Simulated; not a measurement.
# SeLu, PBE: a self-consistent calculation at fixed positions

Program: an electronic-structure code (development build), plane waves with its own PAW datasets. The cell is a known structure type with other elements put in, then strained and with its atoms displaced. It was generated, and needn't be a real material.

## Input

Lengths are in Å, energies in eV and positions fractional. Keys for the starting density, mixing and convergence are left out.

```yaml
crystal:
  lattice:
    - [-0.005093, 2.810083, 2.817836]
    - [2.816489, -0.003931, 2.816674]
    - [2.810989, 2.803422, 0.001569]
  atoms:
    - { symbol: Se, position: [0.474568, 0.524557, 0.510925] }
    - { symbol: Lu, position: [0.018518, 0.98754, 0.963176] }
kpoints:
  mp_grid: { grid: [6, 6, 6], shift: [0.0, 0.5, 0.5] }
magnetization:
  spin_polarized: false
scf:
  occupations: { method: fermi_dirac }
  lower_state_search: "off"
hamiltonian:
  pseudopotentials: { kind: paw }
  xc: pbe
basis:
  ecutwfc: 420
```

## Result

- Free energy: -20204.3610 eV per cell, -10102.1805 eV per atom (its zero depends on the PAW datasets)
- Energy extrapolated to zero smearing: -20204.3416 eV per cell
- Valence electrons: 41
- k-points at the start of the run: 108
- Spin: not polarised

Electrons near each atom are the smooth valence density's integral over a sphere (radii in Å: Se 1.40, Lu 1.40). The spheres may overlap, only waves up to 11 Å⁻¹ are summed, and the values aren't ionic charges.

| Atom | Electrons |
|---|---|
| Se 1 | 15.26 |
| Lu 2 | 22.96 |

Long-wave Fourier components of the smooth valence density, as its integral over the cell times exp(-iG·r), in electrons:

| h k l | d, Å | Re | Im |
|---|---|---|---|
| 1 0 0 | 3.254 | 6.52 | -3.94 |
| 0 1 0 | 3.252 | 6.57 | 3.19 |
| 1 1 1 | 3.246 | 6.17 | 4.20 |
| 0 0 1 | 3.244 | 6.03 | 4.93 |
| 1 1 0 | 2.817 | 27.0 | -0.57 |
| 0 1 1 | 2.816 | 25.9 | 2.75 |
| 1 0 1 | 2.809 | 26.8 | 2.84 |
| 1 -1 0 | 1.992 | 19.6 | -0.01 |
| 1 2 1 | 1.992 | 19.6 | 1.66 |
| 1 0 -1 | 1.991 | 19.3 | -2.49 |
| 2 1 1 | 1.990 | 20.2 | 1.71 |
| 0 1 -1 | 1.988 | 20.1 | -2.56 |
| 1 1 2 | 1.985 | 19.0 | 4.10 |
| 1 -1 -1 | 1.700 | 3.44 | -6.67 |

This state isn't known to be the ground state.
